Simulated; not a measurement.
# O6CaBa2W, PBE: a self-consistent calculation at fixed positions

Program: an electronic-structure code (development build), plane waves with its own PAW datasets. The cell is strained, with displaced atoms. It was generated, and needn't be a real material.

## Input

Lengths are in Å, energies in eV and positions fractional. Keys for the starting density, mixing and convergence are left out.

```yaml
crystal:
  lattice:
    - [0.040097, 6.125291, -0.033009]
    - [6.021416, 0.040097, 0.017684]
    - [3.018236, 3.106065, -4.248941]
  atoms:
    - { symbol: O, position: [0.268017, 0.20718, 0.007747] }
    - { symbol: O, position: [0.208359, 0.725635, 0.003229] }
    - { symbol: O, position: [0.725575, 0.787674, 0.003364] }
    - { symbol: O, position: [0.791755, 0.275408, 0.997921] }
    - { symbol: Ca, position: [0.502524, 0.506177, 0.997374] }
    - { symbol: Ba, position: [0.754775, 0.250616, 0.496575] }
    - { symbol: Ba, position: [0.24382, 0.746872, 0.50355] }
    - { symbol: W, position: [0.999777, 0.997542, 0.001226] }
    - { symbol: O, position: [0.221763, 0.221126, 0.556075] }
    - { symbol: O, position: [0.780845, 0.781429, 0.439576] }
kpoints:
  mp_grid: { grid: [4, 4, 4], shift: [0.5, 0.5, 0.5] }
magnetization:
  spin_polarized: false
scf:
  occupations: { method: fermi_dirac }
  lower_state_search: "off"
hamiltonian:
  pseudopotentials: { kind: paw }
  xc: pbe
basis:
  ecutwfc: 420
```

## Result

- Free energy: -27517.7814 eV per cell, -2751.7781 eV per atom (its zero depends on the PAW datasets)
- Energy extrapolated to zero smearing: -27517.7814 eV per cell
- Valence electrons: 80
- k-points at the start of the run: 32
- Spin: not polarised

Electrons near each atom are the smooth valence density's integral over a sphere (radii in Å: O 0.95, Ca 1.40, Ba 1.40, W 1.40). The spheres may overlap, only waves up to 11 Å⁻¹ are summed, and the values aren't ionic charges.

| Atom | Electrons |
|---|---|
| O 1 | 5.63 |
| O 2 | 5.66 |
| O 3 | 5.64 |
| O 4 | 5.64 |
| Ca 5 | 8.81 |
| Ba 6 | 7.34 |
| Ba 7 | 7.35 |
| W 8 | 12.90 |
| O 9 | 5.72 |
| O 10 | 5.74 |

Long-wave Fourier components of the smooth valence density, as the integral over the cell of the density times exp(-iG·r), in electrons:

| h k l | d, Å | Re | Im |
|---|---|---|---|
| 1 0 1 | 4.992 | 5.61 | -0.03 |
| 1 0 0 | 4.940 | 6.57 | 0.08 |
| 0 1 0 | 4.924 | 5.66 | 0.47 |
| 0 1 1 | 4.896 | 5.56 | 0.21 |
| 1 1 1 | 4.322 | 15.4 | -0.44 |
| 1 -1 0 | 4.266 | 15.5 | 0.07 |
| 0 0 1 | 4.241 | 17.1 | -0.50 |
| 2 0 1 | 3.062 | 12.4 | -0.10 |
| 1 1 2 | 3.032 | 10.7 | 0.08 |
| 1 -1 1 | 3.026 | 10.6 | -0.33 |
| 1 1 0 | 3.022 | 10.6 | -0.33 |
| 0 2 1 | 3.010 | 12.1 | 0.01 |
| 1 -1 -1 | 2.990 | 10.5 | 0.36 |
| 2 1 2 | 2.616 | 7.89 | 0.14 |

This state isn't known to be the ground state.
